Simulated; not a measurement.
# PbCoO3, r2SCAN: a self-consistent calculation at fixed positions

Program: an electronic-structure code (development build), plane waves with its own PAW datasets. The cell is a known structure type with other elements put in, at an estimated volume. It was generated, and needn't be a real material.

## Input

Lengths are in Å, energies in eV and positions fractional. Keys for the starting density, mixing and convergence are left out.

```yaml
crystal:
  lattice:
    - [3.74670187, 0.0, 0.0]
    - [0.0, 3.74670187, 0.0]
    - [0.0, 0.0, 4.60646446]
  atoms:
    - { symbol: Pb, position: [0.0, 0.0, 0.0] }
    - { symbol: Co, position: [0.5, 0.5, 0.5668] }
    - { symbol: O, position: [0.5, 0.5, 0.2102] }
    - { symbol: O, position: [0.5, 0.0, 0.6889] }
    - { symbol: O, position: [0.0, 0.5, 0.6889] }
kpoints:
  mp_grid: { grid: [5, 5, 4], shift: [0.5, 0.5, 0.5] }
magnetization:
  spin_polarized: false
scf:
  occupations: { method: methfessel_paxton, width: 0.0308 }
  lower_state_search: "off"
hamiltonian:
  pseudopotentials: { kind: paw }
  xc: r2scan
basis:
  ecutwfc: 500
```

## Result

- Free energy: -18754.8724 eV per cell, -3750.9745 eV per atom (its zero depends on the PAW datasets)
- Energy extrapolated to zero smearing: -18754.8723 eV per cell
- Valence electrons: 49
- k-points at the start of the run: 12
- Spin: not polarised

Electrons near each atom are the smooth valence density's integral over a sphere (radii in Å: Pb 1.40, Co 1.39, O 0.95). The spheres may overlap, only waves up to 11 Å⁻¹ are summed, and the values aren't ionic charges.

| Atom | Electrons |
|---|---|
| Pb 1 | 11.93 |
| Co 2 | 17.84 |
| O 3 | 5.65 |
| O 4 | 5.66 |
| O 5 | 5.66 |

Long-wave Fourier components of the smooth valence density, as the integral over the cell of the density times exp(-iG·r), in electrons:

| h k l | d, Å | Re | Im |
|---|---|---|---|
| 0 0 1 | 4.606 | -5.73 | 10.6 |
| 0 1 0 | 3.747 | -9.50 | 0.00 |
| 1 0 0 | 3.747 | -9.50 | 0.00 |
| 0 1 1 | 2.907 | 17.3 | -0.74 |
| 0 1 -1 | 2.907 | 17.3 | 0.74 |
| 1 0 1 | 2.907 | 17.3 | -0.74 |
| 1 0 -1 | 2.907 | 17.3 | 0.74 |
| 1 1 0 | 2.649 | 14.0 | 0.00 |
| 1 -1 0 | 2.649 | 14.0 | 0.00 |
| 0 0 2 | 2.303 | 4.23 | -14.7 |
| 1 1 1 | 2.297 | -0.76 | -5.82 |
| 1 1 -1 | 2.297 | -0.76 | 5.82 |
| 1 -1 1 | 2.297 | -0.76 | -5.82 |
| 1 -1 -1 | 2.297 | -0.76 | 5.82 |

This state isn't known to be the ground state. Spin polarisation was switched off, and a magnetic state may lie much lower.
